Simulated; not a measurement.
# Tl2Hg2As2S6, r2SCAN: a self-consistent calculation at fixed positions

Program: an electronic-structure code (development build), plane waves with its own PAW datasets. The cell is a known structure type with other elements put in, then strained and with its atoms displaced. It was generated, and needn't be a real material.

## Input

Lengths are in Å, energies in eV and positions fractional. Keys for the starting density, mixing and convergence are left out.

```yaml
crystal:
  lattice:
    - [-8.032129, -0.000479, 0.022264]
    - [-1.47595, -5.878591, 3.144329]
    - [-1.475251, 5.854363, 3.099186]
  atoms:
    - { symbol: Tl, position: [0.753167, 0.994623, 0.017896] }
    - { symbol: Tl, position: [0.257126, 0.026126, 0.980471] }
    - { symbol: Hg, position: [0.218657, 0.710188, 0.361239] }
    - { symbol: Hg, position: [0.708771, 0.343859, 0.725497] }
    - { symbol: As, position: [0.695825, 0.67282, 0.376226] }
    - { symbol: As, position: [0.194657, 0.367127, 0.651493] }
    - { symbol: S, position: [0.562552, 0.418554, 0.430551] }
    - { symbol: S, position: [0.055313, 0.447691, 0.421791] }
    - { symbol: S, position: [0.011824, 0.17452, 0.755478] }
    - { symbol: S, position: [0.524663, 0.758773, 0.191839] }
    - { symbol: S, position: [0.531509, 0.057347, 0.801577] }
    - { symbol: S, position: [0.075073, 0.723969, 0.999894] }
kpoints:
  mp_grid: { grid: [3, 3, 4], shift: [0.0, 0.5, 0.0] }
magnetization:
  spin_polarized: false
scf:
  occupations: { method: fermi_dirac, width: 0.0165 }
  lower_state_search: "off"
hamiltonian:
  pseudopotentials: { kind: paw }
  xc: r2scan
basis:
  ecutwfc: 500
```

## Result

- Free energy: -65737.3451 eV per cell, -5478.1121 eV per atom (its zero depends on the PAW datasets)
- Energy extrapolated to zero smearing: -65737.3451 eV per cell
- Valence electrons: 132
- k-points at the start of the run: 19
- Spin: not polarised

Electrons near each atom are the smooth valence density's integral over a sphere (radii in Å: Tl 1.40, Hg 1.40, As 1.40, S 1.32). The spheres may overlap, only waves up to 11 Å⁻¹ are summed, and the values aren't ionic charges.

| Atom | Electrons |
|---|---|
| Tl 1 | 11.32 |
| Tl 2 | 11.36 |
| Hg 3 | 18.48 |
| Hg 4 | 18.49 |
| As 5 | 13.93 |
| As 6 | 14.08 |
| S 7 | 5.27 |
| S 8 | 5.31 |
| S 9 | 5.27 |
| S 10 | 5.33 |
| S 11 | 5.36 |
| S 12 | 5.35 |

Long-wave Fourier components of the smooth valence density, as its integral over the cell times exp(-iG·r), in electrons:

| h k l | d, Å | Re | Im |
|---|---|---|---|
| 1 0 0 | 7.252 | -1.60 | -0.93 |
| 0 1 -1 | 5.866 | -8.65 | -4.40 |
| 0 1 0 | 5.524 | -10.2 | 2.56 |
| 1 1 0 | 5.517 | 6.76 | -3.72 |
| 1 0 1 | 5.495 | -7.96 | 8.84 |
| 0 0 1 | 5.489 | -9.88 | 6.03 |
| 1 -1 1 | 4.568 | 4.14 | -8.54 |
| 1 1 -1 | 4.554 | -2.16 | 3.30 |
| 1 -1 0 | 3.760 | -10.3 | 0.66 |
| 2 1 0 | 3.754 | 4.66 | 14.1 |
| 2 0 1 | 3.751 | 7.21 | 13.4 |
| 1 0 -1 | 3.745 | 6.68 | 1.23 |
| 2 0 0 | 3.626 | -42.3 | -35.6 |
| 1 1 1 | 3.453 | -0.35 | 2.00 |

This state isn't known to be the ground state.
